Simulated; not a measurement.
# La2Be2O2, revPBE: a self-consistent calculation at fixed positions

Program: an electronic-structure code (development build), plane waves with its own PAW datasets. The cell is a known structure type with other elements put in, then strained and with its atoms displaced. It was generated, and needn't be a real material.

## Input

Lengths are in Å, energies in eV and positions fractional. Keys for the starting density, mixing and convergence are left out.

```yaml
crystal:
  lattice:
    - [3.774146, 0.040956, 0.084102]
    - [0.040956, 3.743007, -0.058294]
    - [0.146818, -0.101765, 6.685093]
  atoms:
    - { symbol: La, position: [0.223542, 0.236357, 0.189992] }
    - { symbol: La, position: [0.71848, 0.764579, 0.79122] }
    - { symbol: Be, position: [0.246837, 0.227621, 0.629154] }
    - { symbol: Be, position: [0.72698, 0.749582, 0.356544] }
    - { symbol: O, position: [0.741713, 0.269408, 0.013422] }
    - { symbol: O, position: [0.23904, 0.741901, 0.00081] }
kpoints:
  mp_grid: { grid: [5, 5, 3], shift: [0.0, 0.5, 0.5] }
magnetization:
  spin_polarized: false
scf:
  occupations: { method: fermi_dirac }
  lower_state_search: "off"
hamiltonian:
  pseudopotentials: { kind: paw }
  xc: revpbe
basis:
  ecutwfc: 420
```

## Result

- Free energy: -13838.4640 eV per cell, -2306.4107 eV per atom (its zero depends on the PAW datasets)
- Energy extrapolated to zero smearing: -13838.4141 eV per cell
- Valence electrons: 38
- k-points at the start of the run: 38
- Spin: not polarised

Electrons near each atom are the smooth valence density's integral over a sphere (radii in Å: La 1.40, Be 1.31, O 0.95). The spheres may overlap, only waves up to 11 Å⁻¹ are summed, and the values aren't ionic charges.

| Atom | Electrons |
|---|---|
| La 1 | 8.63 |
| La 2 | 8.46 |
| Be 3 | 1.55 |
| Be 4 | 1.50 |
| O 5 | 5.75 |
| O 6 | 5.76 |

Long-wave Fourier components of the smooth valence density, as its integral over the cell times exp(-iG·r), in electrons:

| h k l | d, Å | Re | Im |
|---|---|---|---|
| 0 0 1 | 6.678 | 14.8 | -0.28 |
| 1 0 0 | 3.771 | -0.19 | -0.09 |
| 0 1 0 | 3.741 | 0.25 | -0.03 |
| 1 0 1 | 3.348 | -7.45 | -2.09 |
| 0 0 2 | 3.339 | 1.84 | -1.80 |
| 0 1 -1 | 3.308 | 7.76 | -0.62 |
| 1 0 -1 | 3.222 | 7.42 | 0.98 |
| 0 1 1 | 3.221 | -8.73 | -0.30 |
| 1 1 0 | 2.687 | 1.29 | -1.05 |
| 1 -1 0 | 2.626 | -1.51 | 0.35 |
| 1 0 2 | 2.557 | -3.17 | -1.06 |
| 0 1 -2 | 2.531 | 3.49 | -0.30 |
| 1 1 1 | 2.500 | 5.93 | -0.64 |
| 1 -1 1 | 2.489 | -6.83 | -0.10 |

This state isn't known to be the ground state.
